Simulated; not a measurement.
# LaBr, PBE with spin-orbit coupling: a self-consistent calculation at fixed positions

Program: an electronic-structure code (development build), plane waves with its own PAW datasets. The cell is a known structure type with other elements put in, at an estimated volume. It was generated, and needn't be a real material.

## Input

Lengths are in Å, energies in eV and positions fractional. Keys for the starting density, mixing and convergence are left out.

```yaml
crystal:
  lattice:
    - [-3.354831, 3.406165, 0.0]
    - [3.354831, 0.0, 3.661628]
    - [3.354831, 3.406165, 0.0]
  atoms:
    - { symbol: La, position: [0.0, 0.0, 0.0] }
    - { symbol: Br, position: [0.5, 0.0, 0.5] }
kpoints:
  mp_grid: { grid: [5, 5, 5], shift: [0.0, 0.0, 0.0] }
magnetization:
  noncollinear: true
  spin_orbit: true
scf:
  occupations: { method: fermi_dirac }
hamiltonian:
  pseudopotentials: { kind: paw_fr }
  xc: pbe
basis:
  ecutwfc: 420
```

## Result

- Free energy: -9040.6362 eV per cell, -4520.3181 eV per atom (its zero depends on the PAW datasets)
- Energy extrapolated to zero smearing: -9040.5761 eV per cell
- Valence electrons: 18
- k-points at the start of the run: 27
- Spin: spinor wavefunctions, with every site's spin moment under 0.01 μB

Electrons near each atom are the smooth valence density's integral over a sphere (radii in Å: La 1.40, Br 1.40). The spheres may overlap, only waves up to 11 Å⁻¹ are summed, and the values aren't ionic charges.

| Atom | Electrons |
|---|---|
| La 1 | 8.12 |
| Br 2 | 6.02 |

Long-wave Fourier components of the smooth valence density, as its integral over the cell times exp(-iG·r), in electrons:

| h k l | d, Å | Re | Im |
|---|---|---|---|
| 0 0 1 | 4.003 | 1.61 | 0.00 |
| 0 1 1 | 4.003 | 1.61 | 0.00 |
| 1 0 0 | 4.003 | 1.61 | 0.00 |
| 1 -1 0 | 4.003 | 1.61 | 0.00 |
| 0 1 0 | 3.662 | 9.09 | 0.00 |
| 1 0 1 | 3.406 | 8.24 | 0.00 |
| 1 -1 -1 | 3.355 | 8.05 | 0.00 |
| 1 -1 1 | 2.494 | 4.72 | 0.00 |
| 1 1 1 | 2.494 | 4.72 | 0.00 |
| 1 0 -1 | 2.474 | 4.61 | 0.00 |
| 1 -2 -1 | 2.474 | 4.61 | 0.00 |
| 0 1 2 | 2.390 | 4.21 | 0.00 |
| 2 -1 0 | 2.390 | 4.21 | 0.00 |
| 0 1 -1 | 2.174 | 0.88 | 0.00 |

This state isn't known to be the ground state.
